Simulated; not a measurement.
# SbSe2Li3O6, PBE: a self-consistent calculation at fixed positions

Program: an electronic-structure code (development build), plane waves with its own PAW datasets. The cell is a known structure type with other elements put in, then strained and with its atoms displaced. It was generated, and needn't be a real material.

## Input

Lengths are in Å, energies in eV and positions fractional. Keys for the starting density, mixing and convergence are left out.

```yaml
crystal:
  lattice:
    - [2.696942, 4.745655, -0.050971]
    - [2.765776, -4.785436, 0.034165]
    - [1.847878, 0.032759, -5.136473]
  atoms:
    - { symbol: Sb, position: [0.005623, 0.003961, 0.010258] }
    - { symbol: Se, position: [0.36232, 0.707401, 0.010712] }
    - { symbol: Se, position: [0.660678, 0.31914, 0.027919] }
    - { symbol: Li, position: [0.160603, 0.857042, 0.490415] }
    - { symbol: Li, position: [0.876161, 0.165258, 0.531922] }
    - { symbol: Li, position: [0.481365, 0.51279, 0.483563] }
    - { symbol: O, position: [0.767361, 0.777841, 0.725345] }
    - { symbol: O, position: [0.244885, 0.238608, 0.221066] }
    - { symbol: O, position: [0.420824, 0.082656, 0.756449] }
    - { symbol: O, position: [0.912242, 0.59443, 0.228804] }
    - { symbol: O, position: [0.606833, 0.899974, 0.188231] }
    - { symbol: O, position: [0.123069, 0.462372, 0.732338] }
kpoints:
  mp_grid: { grid: [4, 4, 4], shift: [0.5, 0.5, 0.5] }
magnetization:
  spin_polarized: false
scf:
  occupations: { method: fermi_dirac }
  lower_state_search: "off"
hamiltonian:
  pseudopotentials: { kind: paw }
  xc: pbe
basis:
  ecutwfc: 420
```

## Result

- Free energy: -21433.9852 eV per cell, -1786.1654 eV per atom (its zero depends on the PAW datasets)
- Energy extrapolated to zero smearing: -21433.8994 eV per cell
- Valence electrons: 92
- k-points at the start of the run: 32
- Spin: not polarised

Electrons near each atom are the smooth valence density's integral over a sphere (radii in Å: Sb 1.40, Se 1.40, Li 1.40, O 0.95). The spheres may overlap, only waves up to 11 Å⁻¹ are summed, and the values aren't ionic charges.

| Atom | Electrons |
|---|---|
| Sb 1 | 13.54 |
| Se 2 | 15.33 |
| Se 3 | 14.97 |
| Li 4 | 2.95 |
| Li 5 | 3.08 |
| Li 6 | 2.97 |
| O 7 | 5.56 |
| O 8 | 5.68 |
| O 9 | 5.57 |
| O 10 | 5.62 |
| O 11 | 5.83 |
| O 12 | 5.54 |

Long-wave Fourier components of the smooth valence density, as its integral over the cell times exp(-iG·r), in electrons:

| h k l | d, Å | Re | Im |
|---|---|---|---|
| 0 0 1 | 5.130 | 34.2 | -3.25 |
| 1 -1 0 | 4.765 | -0.68 | 0.58 |
| 0 1 0 | 4.557 | 3.23 | 2.57 |
| 1 0 0 | 4.483 | -3.14 | -0.03 |
| 0 1 1 | 4.051 | 2.15 | 1.49 |
| 1 0 1 | 4.046 | -3.82 | 1.74 |
| 1 -1 1 | 3.523 | -6.37 | -1.29 |
| 1 -1 -1 | 3.460 | -2.11 | 1.07 |
| 0 1 -1 | 2.997 | 3.91 | -0.70 |
| 1 0 -1 | 2.956 | -7.43 | 0.66 |
| 1 -2 0 | 2.725 | 26.0 | 1.30 |
| 1 1 1 | 2.693 | 16.4 | -5.66 |
| 2 -1 0 | 2.678 | 23.3 | -1.30 |
| 1 0 2 | 2.596 | 0.26 | 1.43 |

This state isn't known to be the ground state.
